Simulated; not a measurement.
# Re2Cs2Te6Zn2, a composed functional: a self-consistent calculation at fixed positions

Program: an electronic-structure code (development build), plane waves with its own PAW datasets. The cell is a slab in vacuum. It was generated, and needn't be a real material.

## Input

Lengths are in Å, energies in eV and positions fractional. Keys for the starting density, mixing and convergence are left out.

```yaml
crystal:
  lattice:
    - [4.19065, 0.0, 0.0]
    - [-0.180085, -10.280298, 0.0]
    - [0.0, 0.0, 18.121754]
  atoms:
    - { symbol: Re, position: [0.360004, 0.955676, 0.425917] }
    - { symbol: Re, position: [0.361917, 0.465933, 0.423953] }
    - { symbol: Cs, position: [0.969856, 0.735814, 0.211424] }
    - { symbol: Cs, position: [0.429776, 0.23787, 0.198148] }
    - { symbol: Te, position: [0.489133, 0.941197, 0.083966] }
    - { symbol: Te, position: [0.904342, 0.429815, 0.320669] }
    - { symbol: Te, position: [0.905903, 0.042256, 0.324465] }
    - { symbol: Te, position: [0.484934, 0.552562, 0.077906] }
    - { symbol: Te, position: [0.369436, 0.726029, 0.371559] }
    - { symbol: Te, position: [0.010314, 0.249355, 0.028963] }
    - { symbol: Zn, position: [0.513585, 0.748564, 0.016398] }
    - { symbol: Zn, position: [0.828865, 0.218264, 0.386193] }
kpoints:
  mp_grid: { grid: [4, 2, 1], shift: [0.5, 0.0, 0.0] }
magnetization:
  spin_polarized: false
scf:
  occupations: { method: fermi_dirac }
  lower_state_search: "off"
hamiltonian:
  pseudopotentials: { kind: paw }
  xc: { exchange: r2scan, correlation: pbe }
basis:
  ecutwfc: 500
```

## Result

- Free energy: -81732.9461 eV per cell, -6811.0788 eV per atom (its zero depends on the PAW datasets)
- Energy extrapolated to zero smearing: -81732.7455 eV per cell
- Valence electrons: 168
- k-points at the start of the run: 4
- Spin: not polarised

Electrons near each atom are the smooth valence density's integral over a sphere (radii in Å: Re 1.40, Cs 1.40, Te 1.40, Zn 1.40). The spheres may overlap, only waves up to 11 Å⁻¹ are summed, and the values aren't ionic charges.

| Atom | Electrons |
|---|---|
| Re 1 | 13.27 |
| Re 2 | 13.21 |
| Cs 3 | 6.73 |
| Cs 4 | 6.72 |
| Te 5 | 14.13 |
| Te 6 | 14.18 |
| Te 7 | 14.32 |
| Te 8 | 14.13 |
| Te 9 | 14.14 |
| Te 10 | 13.85 |
| Zn 11 | 11.42 |
| Zn 12 | 11.54 |

Long-wave Fourier components of the smooth valence density, as its integral over the cell times exp(-iG·r), in electrons:

| h k l | d, Å | Re | Im |
|---|---|---|---|
| 0 0 1 | 18.122 | -0.20 | -96.7 |
| 0 1 0 | 10.280 | 0.35 | 0.74 |
| 0 0 2 | 9.061 | 26.9 | 31.0 |
| 0 1 1 | 8.942 | -2.94 | 6.26 |
| 0 1 -1 | 8.942 | 0.58 | 7.32 |
| 0 1 2 | 6.798 | 8.01 | 6.59 |
| 0 1 -2 | 6.798 | -8.75 | 6.00 |
| 0 0 3 | 6.041 | 52.8 | -67.4 |
| 0 1 3 | 5.208 | 5.80 | -5.69 |
| 0 1 -3 | 5.208 | -8.38 | -3.91 |
| 0 2 0 | 5.140 | 3.48 | 5.41 |
| 0 2 1 | 4.945 | -18.0 | -12.7 |
| 0 2 -1 | 4.945 | -21.4 | 1.09 |
| 0 0 4 | 4.530 | -24.0 | -25.7 |

This state isn't known to be the ground state.
